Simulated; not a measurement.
# Rb2CrCl4, LDA +U with spin-orbit coupling: a self-consistent calculation at fixed positions

Program: an electronic-structure code (development build), plane waves with its own PAW datasets. The cell is strained, with displaced atoms. It was generated, and needn't be a real material.

## Input

Lengths are in Å, energies in eV and positions fractional. Keys for the starting density, mixing and convergence are left out.

```yaml
crystal:
  lattice:
    - [-0.028628, 5.184571, 0.089268]
    - [4.987358, -0.028628, 0.212504]
    - [2.153522, 2.441092, -7.851646]
  atoms:
    - { symbol: Rb, position: [0.353256, 0.360343, 0.283173] }
    - { symbol: Rb, position: [0.647285, 0.641591, 0.715977] }
    - { symbol: Cr, position: [0.005278, 0.998306, 0.999135], spin: 3, spin_axis: [-0.00552, 0.99984, 0.01722] }
    - { symbol: Cl, position: [0.666971, 0.157319, 0.689697] }
    - { symbol: Cl, position: [0.158101, 0.668253, 0.690989] }
    - { symbol: Cl, position: [0.346125, 0.865345, 0.313956] }
    - { symbol: Cl, position: [0.853732, 0.333558, 0.311847] }
kpoints:
  mp_grid: { grid: [4, 4, 3], shift: [0.5, 0.5, 0.5] }
magnetization:
  noncollinear: true
  spin_orbit: true
scf:
  occupations: { method: fermi_dirac }
hamiltonian:
  pseudopotentials: { kind: paw_fr }
  xc: lda
  hubbard:
    projectors: all-electron-ortho-atomic
    sites: [{ species: Cr, l: d, u_eff: 2.42 }]
total_charge: -1
basis:
  ecutwfc: 420
```

## Result

- Free energy: -13837.8598 eV per cell, -1976.8371 eV per atom (its zero depends on the PAW datasets)
- Energy extrapolated to zero smearing: -13837.8486 eV per cell
- Valence electrons: 61
- k-points at the start of the run: 48
- Spin: spinor wavefunctions
- Total spin moment of the cell: about (-0.3, 5.0, 0.0) μB

Electrons near each atom are the smooth valence density's integral over a sphere (radii in Å: Rb 1.40, Cr 1.40, Cl 1.28). The spheres may overlap, only waves up to 11 Å⁻¹ are summed, and the values aren't ionic charges. The spin moments are the program's own, under a smooth weight round each atom that overlaps its neighbours', so an atom can show some of a neighbour's spin and they needn't add up to the total.

| Atom | Electrons | Spin moment (x, y, z), μB |
|---|---|---|
| Rb 1 | 7.83 | 0.00, 0.00, 0.00 |
| Rb 2 | 7.83 | 0.00, 0.00, 0.00 |
| Cr 3 | 12.67 | -0.22, 4.00, -0.03 |
| Cl 4 | 6.33 | 0.00, -0.01, 0.00 |
| Cl 5 | 6.28 | 0.00, -0.02, 0.00 |
| Cl 6 | 6.33 | 0.00, -0.01, 0.00 |
| Cl 7 | 6.28 | 0.00, -0.02, 0.00 |

Eigenvalues of the Hubbard occupation matrices (spin and orbital together):

- Cr 3 3d: 0.00 0.01 0.01 0.01 0.02 0.98 1.00 1.00 1.00 1.00

Long-wave Fourier components of the smooth valence density, as its integral over the cell times exp(-iG·r), in electrons:

| h k l | d, Å | Re | Im |
|---|---|---|---|
| 0 0 1 | 7.978 | -0.14 | 0.16 |
| 1 0 0 | 4.980 | 4.36 | -0.37 |
| 1 0 1 | 4.878 | 2.88 | -0.27 |
| 0 1 0 | 4.866 | 4.75 | -0.27 |
| 0 1 1 | 4.640 | 2.42 | -0.13 |
| 0 0 2 | 3.989 | -13.8 | 0.36 |
| 0 1 -1 | 3.794 | 20.5 | 0.52 |
| 1 0 -1 | 3.778 | 20.6 | -0.48 |
| 1 0 2 | 3.648 | 19.6 | -0.28 |
| 1 -1 0 | 3.613 | 2.96 | -0.39 |
| 1 1 1 | 3.565 | 3.04 | 1.30 |
| 0 1 2 | 3.490 | 19.0 | 0.81 |
| 1 1 0 | 3.361 | 14.1 | -0.67 |
| 1 -1 1 | 3.337 | 14.5 | -0.50 |

This state isn't known to be the ground state.
